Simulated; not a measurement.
# EuZn5, HSE06: a self-consistent calculation at fixed positions

Program: an electronic-structure code (development build), plane waves with its own PAW datasets. The cell is strained, with displaced atoms. It was generated, and needn't be a real material.

## Input

Lengths are in Å, energies in eV and positions fractional. Keys for the starting density, mixing and convergence are left out.

```yaml
crystal:
  lattice:
    - [2.790553, 4.834738, 0.004495]
    - [-2.778591, 4.827832, 0.00044]
    - [0.003186, 0.002239, 4.368072]
  atoms:
    - { symbol: Eu, position: [0.993857, 0.014299, 0.980067], spin: 7.0 }
    - { symbol: Zn, position: [0.473685, 0.518698, 0.524891], spin: 0.0 }
    - { symbol: Zn, position: [0.45667, 0.016947, 0.542632], spin: 0.0 }
    - { symbol: Zn, position: [0.020889, 0.508103, 0.495857], spin: 0.0 }
    - { symbol: Zn, position: [0.303771, 0.369968, 0.992946], spin: 0.0 }
    - { symbol: Zn, position: [0.687162, 0.633156, 0.991114], spin: 0.0 }
kpoints:
  mp_grid: { grid: [2, 2, 3], shift: [0, 0, 0] }
magnetization:
  spin_polarized: true
scf:
  occupations: { method: fermi_dirac }
hamiltonian:
  pseudopotentials: { kind: paw }
  xc: hse06
basis:
  ecutwfc: 420
```

## Result

The hybrid ran on the mesh above. Its free energy and density were then corrected to a 4×4×4 mesh, by adding the change that a PBE run showed between the two meshes.

- Free energy: -25364.5444 eV per cell, -4227.4241 eV per atom (its zero depends on the PAW datasets)
- Valence electrons: 77
- k-points at the start of the run: 8
- Spin: collinear
- Total spin moment of the cell: about 7.2 μB

Electrons near each atom are the smooth valence density's integral over a sphere (radii in Å: Eu 1.40, Zn 1.40). The spheres may overlap, only waves up to 11 Å⁻¹ are summed, and the values aren't ionic charges. The spin moments are the program's own, from other spheres that don't overlap.

| Atom | Electrons | Spin moment, μB |
|---|---|---|
| Eu 1 | 14.86 | 6.87 |
| Zn 2 | 11.26 | 0.00 |
| Zn 3 | 11.17 | 0.00 |
| Zn 4 | 11.33 | 0.00 |
| Zn 5 | 11.32 | 0.00 |
| Zn 6 | 11.20 | 0.00 |

Long-wave Fourier components of the smooth valence density, as its integral over the cell times exp(-iG·r), in electrons:

| h k l | d, Å | Re | Im |
|---|---|---|---|
| 1 1 0 | 4.831 | -5.90 | -0.20 |
| 1 0 0 | 4.830 | -3.98 | -5.54 |
| 0 1 0 | 4.820 | -11.0 | -0.41 |
| 0 0 1 | 4.368 | 2.94 | 6.53 |
| 1 0 1 | 3.243 | 12.7 | 2.26 |
| 1 1 1 | 3.242 | 11.4 | -1.06 |
| 1 1 -1 | 3.239 | 10.3 | -1.48 |
| 0 1 -1 | 3.238 | 7.22 | -3.28 |
| 1 0 -1 | 3.237 | 11.3 | 7.98 |
| 0 1 1 | 3.236 | 7.48 | 0.49 |
| 2 1 0 | 2.791 | 17.0 | 4.87 |
| 1 2 0 | 2.785 | 16.3 | -2.92 |
| 1 -1 0 | 2.785 | 16.3 | 1.65 |
| 2 2 0 | 2.416 | 20.1 | -0.66 |

This state isn't known to be the ground state.
